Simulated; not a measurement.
# MoKRb2F6, PBE: a self-consistent calculation at fixed positions

Program: an electronic-structure code (development build), plane waves with its own PAW datasets. The cell is strained, with displaced atoms. It was generated, and needn't be a real material.

## Input

Lengths are in Å, energies in eV and positions fractional. Keys for the starting density, mixing and convergence are left out.

```yaml
crystal:
  lattice:
    - [-0.007124, 4.275549, 4.282941]
    - [4.277412, -0.003333, 4.27915]
    - [4.276248, 4.270594, -0.002169]
  atoms:
    - { symbol: Mo, position: [0.999531, 0.999357, 0.980072] }
    - { symbol: K, position: [0.502199, 0.52828, 0.452992] }
    - { symbol: Rb, position: [0.246751, 0.248707, 0.236445] }
    - { symbol: Rb, position: [0.759443, 0.749924, 0.739529] }
    - { symbol: F, position: [0.784443, 0.222086, 0.222365] }
    - { symbol: F, position: [0.231126, 0.753125, 0.225845] }
    - { symbol: F, position: [0.22654, 0.767097, 0.764304] }
    - { symbol: F, position: [0.765672, 0.224492, 0.755687] }
    - { symbol: F, position: [0.251186, 0.247938, 0.759176] }
    - { symbol: F, position: [0.767601, 0.741346, 0.215609] }
kpoints:
  mp_grid: { grid: [4, 4, 4], shift: [0.5, 0.0, 0.0] }
magnetization:
  spin_polarized: false
scf:
  occupations: { method: fermi_dirac, width: 0.0153 }
  lower_state_search: "off"
hamiltonian:
  pseudopotentials: { kind: paw }
  xc: pbe
basis:
  ecutwfc: 420
```

## Result

- Free energy: -17884.8525 eV per cell, -1788.4853 eV per atom (its zero depends on the PAW datasets)
- Energy extrapolated to zero smearing: -17884.8378 eV per cell
- Valence electrons: 83
- k-points at the start of the run: 32
- Spin: not polarised

Electrons near each atom are the smooth valence density's integral over a sphere (radii in Å: Mo 1.40, K 1.40, Rb 1.40, F 0.96). The spheres may overlap, only waves up to 11 Å⁻¹ are summed, and the values aren't ionic charges.

| Atom | Electrons |
|---|---|
| Mo 1 | 13.11 |
| K 2 | 8.32 |
| Rb 3 | 7.47 |
| Rb 4 | 7.47 |
| F 5 | 6.75 |
| F 6 | 6.76 |
| F 7 | 6.77 |
| F 8 | 6.75 |
| F 9 | 6.71 |
| F 10 | 6.75 |

Long-wave Fourier components of the smooth valence density, as its integral over the cell times exp(-iG·r), in electrons:

| h k l | d, Å | Re | Im |
|---|---|---|---|
| 1 0 0 | 4.947 | 8.70 | -0.01 |
| 0 1 0 | 4.941 | 6.62 | 1.38 |
| 0 0 1 | 4.939 | 8.78 | -0.41 |
| 1 1 1 | 4.936 | 4.24 | 0.77 |
| 1 1 0 | 4.282 | 17.2 | 0.34 |
| 0 1 1 | 4.280 | 17.6 | 3.23 |
| 1 0 1 | 4.275 | 17.4 | 1.94 |
| 1 0 -1 | 3.029 | 10.8 | -1.53 |
| 1 -1 0 | 3.028 | 11.0 | 0.98 |
| 2 1 1 | 3.026 | 10.5 | 0.38 |
| 1 2 1 | 3.025 | 10.4 | 1.75 |
| 0 1 -1 | 3.025 | 9.84 | -3.59 |
| 1 1 2 | 3.022 | 9.88 | 3.53 |
| 2 1 0 | 2.583 | 4.27 | 1.07 |

This state isn't known to be the ground state.
